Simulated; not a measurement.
# Pb2Ag2Te2O2, r2SCAN: a self-consistent calculation at fixed positions

Program: an electronic-structure code (development build), plane waves with its own PAW datasets. The cell is a known structure type with other elements put in, at an estimated volume. It was generated, and needn't be a real material.

## Input

Lengths are in Å, energies in eV and positions fractional. Keys for the starting density, mixing and convergence are left out.

```yaml
crystal:
  lattice:
    - [3.986634, 0.0, 0.0]
    - [0.0, 3.986634, 0.0]
    - [0.0, 0.0, 11.085668]
  atoms:
    - { symbol: Pb, position: [0.25, 0.25, 0.8912] }
    - { symbol: Pb, position: [0.75, 0.75, 0.1088] }
    - { symbol: Ag, position: [0.25, 0.25, 0.3447] }
    - { symbol: Ag, position: [0.75, 0.75, 0.6553] }
    - { symbol: Te, position: [0.25, 0.25, 0.596] }
    - { symbol: Te, position: [0.75, 0.75, 0.404] }
    - { symbol: O, position: [0.75, 0.25, 0.0] }
    - { symbol: O, position: [0.25, 0.75, 0.0] }
kpoints:
  mp_grid: { grid: [5, 5, 2], shift: [0.5, 0.5, 0.5] }
magnetization:
  spin_polarized: false
scf:
  occupations: { method: fermi_dirac }
  lower_state_search: "off"
hamiltonian:
  pseudopotentials: { kind: paw }
  xc: r2scan
basis:
  ecutwfc: 500
```

## Result

- Free energy: -54174.2315 eV per cell, -6771.7789 eV per atom (its zero depends on the PAW datasets)
- Energy extrapolated to zero smearing: -54174.1637 eV per cell
- Valence electrons: 110
- k-points at the start of the run: 6
- Spin: not polarised

Electrons near each atom are the smooth valence density's integral over a sphere (radii in Å: Pb 1.40, Ag 1.40, Te 1.40, O 0.95). The spheres may overlap, only waves up to 11 Å⁻¹ are summed, and the values aren't ionic charges.

| Atom | Electrons |
|---|---|
| Pb 1 | 11.96 |
| Pb 2 | 11.96 |
| Ag 3 | 18.04 |
| Ag 4 | 18.04 |
| Te 5 | 14.12 |
| Te 6 | 14.12 |
| O 7 | 5.65 |
| O 8 | 5.65 |

Long-wave Fourier components of the smooth valence density, as its integral over the cell times exp(-iG·r), in electrons:

| h k l | d, Å | Re | Im |
|---|---|---|---|
| 0 0 1 | 11.086 | -13.4 | 0.00 |
| 0 0 2 | 5.543 | 12.9 | 0.00 |
| 0 1 1 | 3.751 | 0.29 | 0.00 |
| 0 1 -1 | 3.751 | -0.29 | 0.00 |
| 1 0 1 | 3.751 | 0.29 | 0.00 |
| 1 0 -1 | 3.751 | -0.29 | 0.00 |
| 0 0 3 | 3.695 | 35.0 | 0.00 |
| 0 1 2 | 3.236 | 21.9 | 0.00 |
| 0 1 -2 | 3.236 | -21.9 | 0.00 |
| 1 0 2 | 3.236 | 21.9 | 0.00 |
| 1 0 -2 | 3.236 | -21.9 | 0.00 |
| 1 1 0 | 2.819 | -47.1 | 0.00 |
| 1 -1 0 | 2.819 | 47.1 | 0.00 |
| 0 0 4 | 2.771 | -34.5 | 0.00 |

This state isn't known to be the ground state.
